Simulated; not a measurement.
# Pt2H8K4, PBE: a self-consistent calculation at fixed positions

Program: an electronic-structure code (development build), plane waves with its own PAW datasets. The cell is strained, with displaced atoms. It was generated, and needn't be a real material.

## Input

Lengths are in Å, energies in eV and positions fractional. Keys for the starting density, mixing and convergence are left out.

```yaml
crystal:
  lattice:
    - [5.587696, 0.001131, 0.000229]
    - [0.001131, 5.587327, -0.003493]
    - [0.000332, -0.005059, 8.096112]
  atoms:
    - { symbol: Pt, position: [0.995208, 0.999748, 0.004036] }
    - { symbol: Pt, position: [0.504625, 0.501524, 0.516418] }
    - { symbol: H, position: [0.1898, 0.187875, 0.991244] }
    - { symbol: H, position: [0.294251, 0.695364, 0.493184] }
    - { symbol: H, position: [0.799009, 0.804495, 0.99684] }
    - { symbol: H, position: [0.699584, 0.302273, 0.492022] }
    - { symbol: H, position: [0.997156, 0.999307, 0.19354] }
    - { symbol: H, position: [0.49927, 0.503988, 0.69264] }
    - { symbol: H, position: [0.491954, 0.529653, 0.308374] }
    - { symbol: H, position: [0.994421, 0.005913, 0.801075] }
    - { symbol: K, position: [0.008043, 0.496828, 0.252664] }
    - { symbol: K, position: [0.006726, 0.491456, 0.754057] }
    - { symbol: K, position: [0.491892, 0.006292, 0.244688] }
    - { symbol: K, position: [0.514139, 0.004504, 0.748648] }
kpoints:
  mp_grid: { grid: [3, 3, 3], shift: [0.0, 0.0, 0.0] }
magnetization:
  spin_polarized: false
scf:
  occupations: { method: fermi_dirac }
  lower_state_search: "off"
hamiltonian:
  pseudopotentials: { kind: paw }
  xc: pbe
basis:
  ecutwfc: 420
```

## Result

- Free energy: -31328.7598 eV per cell, -2237.7686 eV per atom (its zero depends on the PAW datasets)
- Energy extrapolated to zero smearing: -31328.7598 eV per cell
- Valence electrons: 80
- k-points at the start of the run: 14
- Spin: not polarised

Electrons near each atom are the smooth valence density's integral over a sphere (radii in Å: Pt 1.40, H 0.66, K 1.40). The spheres may overlap, only waves up to 11 Å⁻¹ are summed, and the values aren't ionic charges.

| Atom | Electrons |
|---|---|
| Pt 1 | 17.65 |
| Pt 2 | 17.62 |
| H 3 | 0.80 |
| H 4 | 0.73 |
| H 5 | 0.78 |
| H 6 | 0.76 |
| H 7 | 0.79 |
| H 8 | 0.89 |
| H 9 | 0.70 |
| H 10 | 0.72 |
| K 11 | 7.83 |
| K 12 | 7.84 |
| K 13 | 7.83 |
| K 14 | 7.84 |

Long-wave Fourier components of the smooth valence density, as its integral over the cell times exp(-iG·r), in electrons:

| h k l | d, Å | Re | Im |
|---|---|---|---|
| 0 0 1 | 8.096 | 0.31 | 1.32 |
| 1 0 0 | 5.588 | 0.11 | 0.55 |
| 0 1 0 | 5.587 | 0.08 | -0.67 |
| 0 1 -1 | 4.601 | 31.1 | 1.61 |
| 1 0 1 | 4.599 | 30.1 | -1.70 |
| 1 0 -1 | 4.599 | 32.1 | 1.84 |
| 0 1 1 | 4.596 | 31.8 | -1.96 |
| 0 0 2 | 4.048 | 2.37 | -3.32 |
| 1 1 0 | 3.952 | 5.78 | 0.53 |
| 1 -1 0 | 3.950 | 5.74 | 1.24 |
| 1 1 -1 | 3.553 | -2.60 | -0.13 |
| 1 -1 1 | 3.551 | 1.97 | 1.66 |
| 1 1 1 | 3.550 | -3.58 | 1.70 |
| 1 -1 -1 | 3.549 | 3.72 | -0.49 |

This state isn't known to be the ground state.
